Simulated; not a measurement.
# Mn3O8Cd2, a composed functional: a self-consistent calculation at fixed positions

Program: an electronic-structure code (development build), plane waves with its own PAW datasets. The cell is strained, with displaced atoms. It was generated, and needn't be a real material.

## Input

Lengths are in Å, energies in eV and positions fractional. Keys for the starting density, mixing and convergence are left out.

```yaml
crystal:
  lattice:
    - [0.144981, 5.928913, -0.092138]
    - [5.213372, -2.829585, -0.016473]
    - [1.665252, 0.114865, -4.761119]
  atoms:
    - { symbol: Mn, position: [0.262434, 0.9986, 0.032671] }
    - { symbol: Mn, position: [0.738197, 0.983357, 0.010075] }
    - { symbol: O, position: [0.099714, 0.172551, 0.070064] }
    - { symbol: O, position: [0.886381, 0.82368, 0.908665] }
    - { symbol: Mn, position: [0.029807, 0.0455, 0.47508] }
    - { symbol: O, position: [0.312287, 0.145102, 0.62195] }
    - { symbol: O, position: [0.141476, 0.795877, 0.387724] }
    - { symbol: O, position: [0.678396, 0.80502, 0.397665] }
    - { symbol: O, position: [0.848514, 0.166042, 0.581676] }
    - { symbol: Cd, position: [0.708567, 0.437271, 0.320396] }
    - { symbol: Cd, position: [0.274092, 0.587403, 0.653638] }
    - { symbol: O, position: [0.588831, 0.208491, 0.059958] }
    - { symbol: O, position: [0.407275, 0.796838, 0.930961] }
kpoints:
  mp_grid: { grid: [4, 4, 4], shift: [0.0, 0.0, 0.0] }
magnetization:
  spin_polarized: false
scf:
  occupations: { method: fermi_dirac, width: 0.0765 }
  lower_state_search: "off"
hamiltonian:
  pseudopotentials: { kind: paw }
  xc: { exchange: r2scan, correlation: pbesol }
basis:
  ecutwfc: 500
```

## Result

- Free energy: -32831.8917 eV per cell, -2525.5301 eV per atom (its zero depends on the PAW datasets)
- Energy extrapolated to zero smearing: -32831.7684 eV per cell
- Valence electrons: 133
- k-points at the start of the run: 36
- Spin: not polarised

Electrons near each atom are the smooth valence density's integral over a sphere (radii in Å: Mn 1.40, O 0.95, Cd 1.40). The spheres may overlap, only waves up to 11 Å⁻¹ are summed, and the values aren't ionic charges.

| Atom | Electrons |
|---|---|
| Mn 1 | 16.48 |
| Mn 2 | 16.03 |
| O 3 | 5.82 |
| O 4 | 5.77 |
| Mn 5 | 16.15 |
| O 6 | 5.73 |
| O 7 | 5.82 |
| O 8 | 5.70 |
| O 9 | 5.77 |
| Cd 10 | 18.68 |
| Cd 11 | 18.80 |
| O 12 | 5.75 |
| O 13 | 5.72 |

Long-wave Fourier components of the smooth valence density, as its integral over the cell times exp(-iG·r), in electrons:

| h k l | d, Å | Re | Im |
|---|---|---|---|
| 1 0 0 | 5.170 | 5.08 | -2.38 |
| 1 -1 0 | 5.006 | 6.08 | -0.15 |
| 0 1 0 | 4.966 | 25.0 | 1.61 |
| 0 0 1 | 4.739 | -1.92 | -6.08 |
| 0 1 1 | 4.220 | 16.0 | 0.34 |
| 1 0 1 | 3.913 | 11.8 | 3.46 |
| 1 -1 -1 | 3.723 | 19.6 | 1.00 |
| 1 -1 1 | 3.215 | -31.6 | -6.13 |
| 1 0 -1 | 3.186 | -33.8 | 3.84 |
| 0 1 -1 | 2.962 | 30.1 | 2.03 |
| 2 -1 0 | 2.961 | 16.2 | 7.67 |
| 1 1 1 | 2.949 | -38.2 | 0.85 |
| 1 1 0 | 2.936 | 23.7 | -5.62 |
| 1 -2 0 | 2.845 | 30.6 | 6.88 |

This state isn't known to be the ground state.
